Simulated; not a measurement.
# ITmO4Bi2, r2SCAN: a self-consistent calculation at fixed positions

Program: an electronic-structure code (development build), plane waves with its own PAW datasets. The cell is strained, with displaced atoms. It was generated, and needn't be a real material.

## Input

Lengths are in Å, energies in eV and positions fractional. Keys for the starting density, mixing and convergence are left out.

```yaml
crystal:
  lattice:
    - [3.97259, -0.025712, -0.027214]
    - [-0.025712, 3.92299, -0.038884]
    - [-0.066955, -0.095668, 9.584605]
  atoms:
    - { symbol: I, position: [0.979509, 0.975444, 0.480951] }
    - { symbol: Tm, position: [0.978516, 0.999955, 0.993452] }
    - { symbol: O, position: [0.511611, 0.046453, 0.885731] }
    - { symbol: O, position: [0.05562, 0.478206, 0.867383] }
    - { symbol: O, position: [0.521651, 0.037385, 0.127522] }
    - { symbol: O, position: [0.037659, 0.444712, 0.146536] }
    - { symbol: Bi, position: [0.494357, 0.526681, 0.737578] }
    - { symbol: Bi, position: [0.481368, 0.474704, 0.236946] }
kpoints:
  mp_grid: { grid: [5, 5, 2], shift: [0.0, 0.5, 0.0] }
magnetization:
  spin_polarized: false
scf:
  occupations: { method: fermi_dirac }
  lower_state_search: standard
hamiltonian:
  pseudopotentials: { kind: paw }
  xc: r2scan
basis:
  ecutwfc: 500
```

## Result

- Free energy: -47549.2897 eV per cell, -5943.6612 eV per atom (its zero depends on the PAW datasets)
- Energy extrapolated to zero smearing: -47549.1235 eV per cell
- Valence electrons: 94
- k-points at the start of the run: 26
- Spin: not polarised

Electrons near each atom are the smooth valence density's integral over a sphere (radii in Å: I 1.40, Tm 1.40, O 0.95, Bi 1.40). The spheres may overlap, only waves up to 11 Å⁻¹ are summed, and the values aren't ionic charges.

| Atom | Electrons |
|---|---|
| I 1 | 15.12 |
| Tm 2 | 20.97 |
| O 3 | 5.68 |
| O 4 | 5.69 |
| O 5 | 5.77 |
| O 6 | 5.80 |
| Bi 7 | 12.57 |
| Bi 8 | 13.03 |

Long-wave Fourier components of the smooth valence density, as its integral over the cell times exp(-iG·r), in electrons:

| h k l | d, Å | Re | Im |
|---|---|---|---|
| 0 0 1 | 9.582 | 22.0 | -1.74 |
| 0 0 2 | 4.791 | 9.00 | 1.44 |
| 1 0 0 | 3.972 | 10.0 | 0.64 |
| 0 1 0 | 3.922 | 10.6 | -3.15 |
| 1 0 -1 | 3.688 | 4.62 | 0.41 |
| 0 1 -1 | 3.656 | 10.2 | -4.60 |
| 1 0 1 | 3.651 | 4.49 | -1.22 |
| 0 1 1 | 3.605 | 3.19 | -6.29 |
| 0 0 3 | 3.194 | -8.16 | 0.17 |
| 1 0 -2 | 3.079 | 39.3 | -1.24 |
| 0 1 -2 | 3.065 | 44.5 | -3.93 |
| 1 0 2 | 3.037 | 39.2 | 11.1 |
| 0 1 2 | 3.006 | 41.7 | 7.33 |
| 1 -1 0 | 2.809 | 22.8 | 6.05 |

This state isn't known to be the ground state.
